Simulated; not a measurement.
# Mg4Si4Ce2, r2SCAN +U: a self-consistent calculation at fixed positions

Program: an electronic-structure code (development build), plane waves with its own PAW datasets. The cell matches entry 1528260 of the Crystallography Open Database, at 1.027 times its volume per atom.

## Input

Lengths are in Å, energies in eV and positions fractional. Keys for the starting density, mixing and convergence are left out.

```yaml
crystal:
  lattice:
    - [4.28785357, 0.0, 0.0]
    - [0.0, 4.28785357, 0.0]
    - [0.0, 0.0, 11.63269452]
  atoms:
    - { symbol: Mg, position: [0.0, 0.5, 0.25] }
    - { symbol: Mg, position: [0.0, 0.5, 0.75] }
    - { symbol: Mg, position: [0.5, 0.0, 0.25] }
    - { symbol: Mg, position: [0.5, 0.0, 0.75] }
    - { symbol: Si, position: [0.5, 0.5, 0.12] }
    - { symbol: Si, position: [0.5, 0.5, 0.62] }
    - { symbol: Si, position: [0.5, 0.5, 0.38] }
    - { symbol: Si, position: [0.5, 0.5, 0.88] }
    - { symbol: Ce, position: [0.0, 0.0, 0.0], spin: 1.0 }
    - { symbol: Ce, position: [0.0, 0.0, 0.5], spin: -1.0 }
kpoints:
  mp_grid: { grid: [4, 4, 2], shift: [0.0, 0.0, 0.0] }
magnetization:
  spin_polarized: true
scf:
  occupations: { method: fermi_dirac }
hamiltonian:
  pseudopotentials: { kind: paw }
  xc: r2scan
  hubbard:
    projectors: all-electron-ortho-atomic
    sites: [{ species: Ce, l: f, u_eff: 2.58 }]
basis:
  ecutwfc: 500
```

## Result

- Free energy: -23444.0456 eV per cell, -2344.4046 eV per atom (its zero depends on the PAW datasets)
- Energy extrapolated to zero smearing: -23443.9520 eV per cell
- Valence electrons: 80
- k-points at the start of the run: 20 (the crystal's symmetry wasn't imposed)
- Spin: collinear
- Total spin moment of the cell: about 0.0 μB

Electrons near each atom are the smooth valence density's integral over a sphere (radii in Å: Mg 1.40, Si 1.40, Ce 1.40). The spheres may overlap, only waves up to 11 Å⁻¹ are summed, and the values aren't ionic charges. The spin moments are the program's own, from other spheres that don't overlap.

| Atom | Electrons | Spin moment, μB |
|---|---|---|
| Mg 1 | 9.16 | 0.00 |
| Mg 2 | 9.16 | 0.00 |
| Mg 3 | 9.16 | 0.00 |
| Mg 4 | 9.16 | 0.00 |
| Si 5 | 3.32 | -0.01 |
| Si 6 | 3.32 | 0.01 |
| Si 7 | 3.32 | 0.01 |
| Si 8 | 3.32 | -0.01 |
| Ce 9 | 9.24 | 1.05 |
| Ce 10 | 9.24 | -1.05 |

Long-wave Fourier components of the smooth valence density, as its integral over the cell times exp(-iG·r), in electrons:

| h k l | d, Å | Re | Im |
|---|---|---|---|
| 0 0 2 | 5.816 | -16.8 | 0.00 |
| 0 1 0 | 4.288 | 5.48 | 0.00 |
| 1 0 0 | 4.288 | 5.48 | 0.00 |
| 0 1 2 | 3.451 | 10.9 | 0.00 |
| 0 1 -2 | 3.451 | 10.9 | 0.00 |
| 1 0 2 | 3.451 | 10.9 | 0.00 |
| 1 0 -2 | 3.451 | 10.9 | 0.00 |
| 1 1 0 | 3.032 | -15.0 | 0.00 |
| 1 -1 0 | 3.032 | -15.0 | 0.00 |
| 0 0 4 | 2.908 | 32.3 | 0.00 |
| 1 1 2 | 2.689 | 34.4 | 0.00 |
| 1 1 -2 | 2.689 | 34.4 | 0.00 |
| 1 -1 2 | 2.689 | 34.4 | 0.00 |
| 1 -1 -2 | 2.689 | 34.4 | 0.00 |

This state isn't known to be the ground state. An open f shell has many self-consistent states, and a run often ends in a higher one.
